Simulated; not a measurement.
# Dy2Zn2In2, r2SCAN: a self-consistent calculation at fixed positions

Program: an electronic-structure code (development build), plane waves with its own PAW datasets. The cell is a known structure type with other elements put in, then strained and with its atoms displaced. It was generated, and needn't be a real material.

## Input

Lengths are in Å, energies in eV and positions fractional. Keys for the starting density, mixing and convergence are left out.

```yaml
crystal:
  lattice:
    - [4.769998, 0.047929, 0.010592]
    - [-2.343491, 3.997079, -0.002423]
    - [0.017357, 0.005436, 7.391328]
  atoms:
    - { symbol: Dy, position: [0.015642, 0.992245, 0.232196] }
    - { symbol: Dy, position: [0.029733, 0.011898, 0.746432] }
    - { symbol: Zn, position: [0.323997, 0.681124, 0.074794] }
    - { symbol: Zn, position: [0.635629, 0.322094, 0.562136] }
    - { symbol: In, position: [0.326805, 0.65235, 0.469168] }
    - { symbol: In, position: [0.63878, 0.322577, 0.970416] }
kpoints:
  mp_grid: { grid: [4, 5, 3], shift: [0.0, 0.5, 0.0] }
magnetization:
  spin_polarized: false
scf:
  occupations: { method: gaussian, width: 0.0135 }
  lower_state_search: standard
hamiltonian:
  pseudopotentials: { kind: paw }
  xc: r2scan
basis:
  ecutwfc: 500
```

## Result

- Free energy: -39104.2941 eV per cell, -6517.3824 eV per atom (its zero depends on the PAW datasets)
- Energy extrapolated to zero smearing: -39104.2895 eV per cell
- Valence electrons: 90
- k-points at the start of the run: 31
- Spin: not polarised

Electrons near each atom are the smooth valence density's integral over a sphere (radii in Å: Dy 1.40, Zn 1.40, In 1.40). The spheres may overlap, only waves up to 11 Å⁻¹ are summed, and the values aren't ionic charges.

| Atom | Electrons |
|---|---|
| Dy 1 | 17.82 |
| Dy 2 | 17.81 |
| Zn 3 | 11.34 |
| Zn 4 | 11.29 |
| In 5 | 11.59 |
| In 6 | 11.60 |

Long-wave Fourier components of the smooth valence density, as its integral over the cell times exp(-iG·r), in electrons:

| h k l | d, Å | Re | Im |
|---|---|---|---|
| 0 0 1 | 7.391 | 1.27 | -0.80 |
| 1 0 0 | 4.139 | 8.54 | -6.90 |
| 1 -1 0 | 4.066 | 11.8 | -5.54 |
| 0 1 0 | 4.020 | 12.0 | -1.07 |
| 0 0 2 | 3.696 | 0.51 | -11.5 |
| 1 0 1 | 3.619 | -6.32 | -0.55 |
| 1 0 -1 | 3.604 | 9.62 | 1.11 |
| 1 -1 1 | 3.567 | 8.92 | 0.20 |
| 1 -1 -1 | 3.558 | -9.16 | -2.85 |
| 0 1 1 | 3.534 | 14.2 | 1.17 |
| 0 1 -1 | 3.530 | -8.82 | 0.10 |
| 1 0 2 | 2.763 | -37.7 | 3.25 |
| 1 0 -2 | 2.750 | -34.6 | 1.97 |
| 1 -1 2 | 2.739 | -34.3 | 2.12 |

This state isn't known to be the ground state.
